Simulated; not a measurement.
# ReAgCl6, r2SCAN with spin-orbit coupling: a self-consistent calculation at fixed positions

Program: an electronic-structure code (development build), plane waves with its own PAW datasets. The cell is a crystal's, with a point defect. It was generated, and needn't be a real material.

## Input

Lengths are in Å, energies in eV and positions fractional. Keys for the starting density, mixing and convergence are left out.

```yaml
crystal:
  lattice:
    - [6.354535, 0.017764, 0.152365]
    - [-3.161883, 5.611241, -0.024567]
    - [-3.042868, 1.915059, 5.508573]
  atoms:
    - { symbol: Re, position: [0.481557, 0.506788, 0.489678] }
    - { symbol: Ag, position: [0.220916, 0.766447, 0.687149] }
    - { symbol: Cl, position: [0.3658, 0.258743, 0.257164] }
    - { symbol: Cl, position: [0.747228, 0.844671, 0.259714] }
    - { symbol: Cl, position: [0.151024, 0.611997, 0.274757] }
    - { symbol: Cl, position: [0.614492, 0.732071, 0.745587] }
    - { symbol: Cl, position: [0.280102, 0.14405, 0.755482] }
    - { symbol: Cl, position: [0.859362, 0.367386, 0.733773] }
kpoints:
  mp_grid: { grid: [4, 4, 3], shift: [0.5, 0.5, 0.5] }
magnetization:
  noncollinear: true
  spin_orbit: true
scf:
  occupations: { method: fermi_dirac }
hamiltonian:
  pseudopotentials: { kind: paw_fr }
  xc: r2scan
basis:
  ecutwfc: 500
```

## Result

- Free energy: -24957.0887 eV per cell, -3119.6361 eV per atom (its zero depends on the PAW datasets)
- Energy extrapolated to zero smearing: -24956.9797 eV per cell
- Valence electrons: 76
- k-points at the start of the run: 24
- Spin: spinor wavefunctions, with every site's spin moment under 0.01 μB

Electrons near each atom are the smooth valence density's integral over a sphere (radii in Å: Re 1.40, Ag 1.40, Cl 1.28). The spheres may overlap, only waves up to 11 Å⁻¹ are summed, and the values aren't ionic charges.

| Atom | Electrons |
|---|---|
| Re 1 | 13.66 |
| Ag 2 | 17.96 |
| Cl 3 | 6.21 |
| Cl 4 | 6.22 |
| Cl 5 | 6.30 |
| Cl 6 | 6.27 |
| Cl 7 | 6.29 |
| Cl 8 | 6.22 |

Long-wave Fourier components of the smooth valence density, as its integral over the cell times exp(-iG·r), in electrons:

| h k l | d, Å | Re | Im |
|---|---|---|---|
| 0 0 1 | 5.562 | -20.5 | 14.5 |
| 1 0 0 | 5.338 | -11.2 | -18.0 |
| 0 1 0 | 5.297 | -12.6 | 16.3 |
| 1 -1 -1 | 5.188 | -10.8 | 16.0 |
| 0 1 1 | 4.700 | 2.18 | -4.36 |
| 1 -1 0 | 4.671 | 1.29 | -2.30 |
| 1 0 -1 | 4.512 | 0.29 | 4.63 |
| 1 0 1 | 3.416 | 15.9 | 8.30 |
| 0 1 -1 | 3.321 | 17.4 | -8.08 |
| 1 -1 -2 | 3.277 | 16.2 | -6.71 |
| 1 1 0 | 3.233 | 11.3 | 1.55 |
| 1 -2 -1 | 3.220 | 11.8 | 1.50 |
| 2 -1 -1 | 3.175 | 11.4 | 4.35 |
| 1 -1 1 | 2.897 | 1.84 | -12.5 |

A later search on this cell and these settings reached a state 45 meV per atom lower, so the state above isn't the ground state.
